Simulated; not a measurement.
# Al11Au4, r2SCAN: a self-consistent calculation at fixed positions

Program: an electronic-structure code (development build), plane waves with its own PAW datasets. The cell is a known structure type with other elements put in, at an estimated volume. It was generated, and needn't be a real material.

## Input

Lengths are in Å, energies in eV and positions fractional. Keys for the starting density, mixing and convergence are left out.

```yaml
crystal:
  lattice:
    - [5.291636, 0.0, 0.0]
    - [-2.399183, 8.904115, 0.0]
    - [-0.953294, -0.195225, 5.154895]
  atoms:
    - { symbol: Al, position: [0.7196, 0.3702, 0.1802] }
    - { symbol: Al, position: [0.2804, 0.6298, 0.8198] }
    - { symbol: Al, position: [0.0, 0.0, 0.0] }
    - { symbol: Al, position: [0.8932, 0.1242, 0.4833] }
    - { symbol: Al, position: [0.1068, 0.8758, 0.5167] }
    - { symbol: Au, position: [0.85543, 0.39943, 0.69743] }
    - { symbol: Au, position: [0.14457, 0.60057, 0.30257] }
    - { symbol: Al, position: [0.1705, 0.3214, 0.0547] }
    - { symbol: Al, position: [0.8295, 0.6786, 0.9453] }
    - { symbol: Al, position: [0.5327, 0.1255, 0.8439] }
    - { symbol: Al, position: [0.4673, 0.8745, 0.1561] }
    - { symbol: Au, position: [0.38915, 0.13307, 0.33365] }
    - { symbol: Au, position: [0.61085, 0.86693, 0.66635] }
    - { symbol: Al, position: [0.3316, 0.3717, 0.5738] }
    - { symbol: Al, position: [0.6684, 0.6283, 0.4262] }
kpoints:
  mp_grid: { grid: [4, 2, 4], shift: [0.5, 0.0, 0.0] }
magnetization:
  spin_polarized: false
scf:
  occupations: { method: fermi_dirac }
  lower_state_search: "off"
hamiltonian:
  pseudopotentials: { kind: paw }
  xc: r2scan
basis:
  ecutwfc: 500
```

## Result

- Free energy: -58598.3081 eV per cell, -3906.5539 eV per atom (its zero depends on the PAW datasets)
- Energy extrapolated to zero smearing: -58598.2025 eV per cell
- Valence electrons: 109
- k-points at the start of the run: 16
- Spin: not polarised

Electrons near each atom are the smooth valence density's integral over a sphere (radii in Å: Al 1.40, Au 1.40). The spheres may overlap, only waves up to 11 Å⁻¹ are summed, and the values aren't ionic charges.

| Atom | Electrons |
|---|---|
| Al 1 | 2.22 |
| Al 2 | 2.22 |
| Al 3 | 2.25 |
| Al 4 | 2.07 |
| Al 5 | 2.07 |
| Au 6 | 18.14 |
| Au 7 | 18.14 |
| Al 8 | 2.22 |
| Al 9 | 2.22 |
| Al 10 | 2.08 |
| Al 11 | 2.08 |
| Au 12 | 18.23 |
| Au 13 | 18.23 |
| Al 14 | 2.18 |
| Al 15 | 2.18 |

Long-wave Fourier components of the smooth valence density, as its integral over the cell times exp(-iG·r), in electrons:

| h k l | d, Å | Re | Im |
|---|---|---|---|
| 0 1 0 | 8.898 | -4.40 | 0.00 |
| 0 0 1 | 5.155 | -24.4 | 0.00 |
| 1 0 0 | 5.021 | -4.42 | 0.00 |
| 1 -1 0 | 4.966 | -28.9 | 0.00 |
| 0 1 -1 | 4.535 | 0.94 | 0.00 |
| 0 2 0 | 4.449 | 5.42 | 0.00 |
| 0 1 1 | 4.389 | -4.76 | 0.00 |
| 1 0 -1 | 3.984 | 40.3 | 0.00 |
| 1 1 0 | 3.951 | -27.8 | 0.00 |
| 1 -1 -1 | 3.907 | 25.0 | 0.00 |
| 1 -2 0 | 3.872 | 43.9 | 0.00 |
| 0 2 -1 | 3.433 | 42.2 | 0.00 |
| 1 1 -1 | 3.416 | -13.7 | 0.00 |
| 1 -1 1 | 3.318 | -7.85 | 0.00 |

This state isn't known to be the ground state.
